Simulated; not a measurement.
# Sn4F10O2, LDA: a self-consistent calculation at fixed positions

Program: an electronic-structure code (development build), plane waves with its own PAW datasets. The cell is strained, with displaced atoms. It was generated, and needn't be a real material.

## Input

Lengths are in Å, energies in eV and positions fractional. Keys for the starting density, mixing and convergence are left out.

```yaml
crystal:
  lattice:
    - [4.419472, 3.348416, 0.09481]
    - [4.395158, -3.314889, 0.070655]
    - [-0.971196, -3.361919, -7.555479]
  atoms:
    - { symbol: Sn, position: [0.688623, 0.028637, 0.664273] }
    - { symbol: Sn, position: [0.295255, 0.966455, 0.326987] }
    - { symbol: Sn, position: [0.991055, 0.505183, 0.49253] }
    - { symbol: Sn, position: [0.498044, 0.489015, 0.995026] }
    - { symbol: F, position: [0.777638, 0.2681, 0.507214] }
    - { symbol: F, position: [0.228301, 0.719384, 0.497238] }
    - { symbol: F, position: [0.155426, 0.381512, 0.760276] }
    - { symbol: F, position: [0.853351, 0.60246, 0.237826] }
    - { symbol: F, position: [0.083658, 0.877053, 0.794565] }
    - { symbol: F, position: [0.329169, 0.705742, 0.204219] }
    - { symbol: F, position: [0.909238, 0.112605, 0.203212] }
    - { symbol: F, position: [0.673862, 0.307107, 0.798752] }
    - { symbol: F, position: [0.661024, 0.795913, 0.851557] }
    - { symbol: F, position: [0.343493, 0.198672, 0.154507] }
    - { symbol: O, position: [0.707578, 0.789834, 0.503772] }
    - { symbol: O, position: [0.303175, 0.186332, 0.498832] }
kpoints:
  mp_grid: { grid: [4, 4, 3], shift: [0.5, 0.5, 0.0] }
magnetization:
  spin_polarized: false
scf:
  occupations: { method: fermi_dirac }
  lower_state_search: "off"
hamiltonian:
  pseudopotentials: { kind: paw }
  xc: lda
basis:
  ecutwfc: 420
```

## Result

- Free energy: -32569.0032 eV per cell, -2035.5627 eV per atom (its zero depends on the PAW datasets)
- Energy extrapolated to zero smearing: -32569.0032 eV per cell
- Valence electrons: 138
- k-points at the start of the run: 24
- Spin: not polarised

Electrons near each atom are the smooth valence density's integral over a sphere (radii in Å: Sn 1.40, F 0.96, O 0.95). The spheres may overlap, only waves up to 11 Å⁻¹ are summed, and the values aren't ionic charges.

| Atom | Electrons |
|---|---|
| Sn 1 | 13.07 |
| Sn 2 | 13.24 |
| Sn 3 | 12.97 |
| Sn 4 | 11.84 |
| F 5 | 6.76 |
| F 6 | 6.76 |
| F 7 | 6.67 |
| F 8 | 6.70 |
| F 9 | 6.71 |
| F 10 | 6.74 |
| F 11 | 6.74 |
| F 12 | 6.68 |
| F 13 | 6.70 |
| F 14 | 6.71 |
| O 15 | 5.80 |
| O 16 | 5.79 |

Long-wave Fourier components of the smooth valence density, as its integral over the cell times exp(-iG·r), in electrons:

| h k l | d, Å | Re | Im |
|---|---|---|---|
| 0 0 1 | 7.524 | -20.3 | -0.35 |
| 1 0 -1 | 5.163 | 2.14 | 0.79 |
| 0 1 0 | 5.114 | 0.60 | 0.17 |
| 1 0 0 | 4.868 | -2.88 | 0.38 |
| 0 1 1 | 4.858 | -3.32 | -1.69 |
| 1 1 0 | 4.362 | -1.09 | -0.05 |
| 1 1 -1 | 4.035 | 40.1 | 0.94 |
| 1 0 -2 | 3.830 | -12.3 | 0.87 |
| 0 1 -1 | 3.795 | -12.5 | -0.45 |
| 0 0 2 | 3.762 | -5.01 | 0.49 |
| 1 1 1 | 3.557 | -2.60 | 0.50 |
| 0 1 2 | 3.496 | -33.0 | -2.57 |
| 1 0 1 | 3.487 | -33.5 | -1.60 |
| 1 -1 -1 | 3.332 | 41.3 | -1.35 |

This state isn't known to be the ground state.
